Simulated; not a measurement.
# LiO3, r2SCAN: a self-consistent calculation at fixed positions

Program: an electronic-structure code (development build), plane waves with its own PAW datasets. The cell is a slab in vacuum. It was generated, and needn't be a real material.

## Input

Lengths are in Å, energies in eV and positions fractional. Keys for the starting density, mixing and convergence are left out.

```yaml
crystal:
  lattice:
    - [3.786982, 0.0, 0.0]
    - [-0.75509, -3.714381, 0.0]
    - [0.0, 0.0, 18.1952795]
  atoms:
    - { symbol: Li, position: [0.469319, 0.531069, 0.46715413] }
    - { symbol: O, position: [0.79891, 0.132561, 0.53284587] }
    - { symbol: O, position: [0.940066, 0.487297, 0.52281031] }
    - { symbol: O, position: [0.469536, 0.04747, 0.52057434] }
kpoints:
  mp_grid: { grid: [5, 5, 1], shift: [0.5, 0.5, 0.0] }
magnetization:
  spin_polarized: false
scf:
  occupations: { method: fermi_dirac }
  lower_state_search: "off"
hamiltonian:
  pseudopotentials: { kind: paw }
  xc: r2scan
efield:
  axis: 3
  dipole_correction: true
basis:
  ecutwfc: 500
```

## Result

- Free energy: -1903.8923 eV per cell, -475.9731 eV per atom (its zero depends on the PAW datasets)
- Energy extrapolated to zero smearing: -1903.8422 eV per cell
- Valence electrons: 21
- k-points at the start of the run: 13
- Spin: not polarised

Electrons near each atom are the smooth valence density's integral over a sphere (radii in Å: Li 1.40, O 0.95). The spheres may overlap, only waves up to 11 Å⁻¹ are summed, and the values aren't ionic charges.

| Atom | Electrons |
|---|---|
| Li 1 | 2.84 |
| O 2 | 6.17 |
| O 3 | 5.76 |
| O 4 | 6.01 |

Long-wave Fourier components of the smooth valence density, as the integral over the cell of the density times exp(-iG·r), in electrons:

| h k l | d, Å | Re | Im |
|---|---|---|---|
| 0 0 1 | 18.195 | -20.5 | 2.34 |
| 0 0 2 | 9.098 | 19.0 | -4.50 |
| 0 0 3 | 6.065 | -16.8 | 6.29 |
| 0 0 4 | 4.549 | 14.1 | -7.57 |
| 0 1 0 | 3.714 | 0.94 | -4.76 |
| 1 0 0 | 3.711 | -0.70 | 4.79 |
| 0 1 1 | 3.639 | 0.07 | 5.56 |
| 0 1 -1 | 3.639 | -1.88 | 3.72 |
| 0 0 5 | 3.639 | -11.1 | 8.30 |
| 1 0 1 | 3.636 | -0.38 | -3.93 |
| 1 0 -1 | 3.636 | 1.79 | -5.37 |
| 0 1 2 | 3.439 | -1.05 | -6.06 |
| 0 1 -2 | 3.439 | 2.68 | -2.52 |
| 1 0 2 | 3.436 | 1.35 | 2.88 |

This state isn't known to be the ground state.
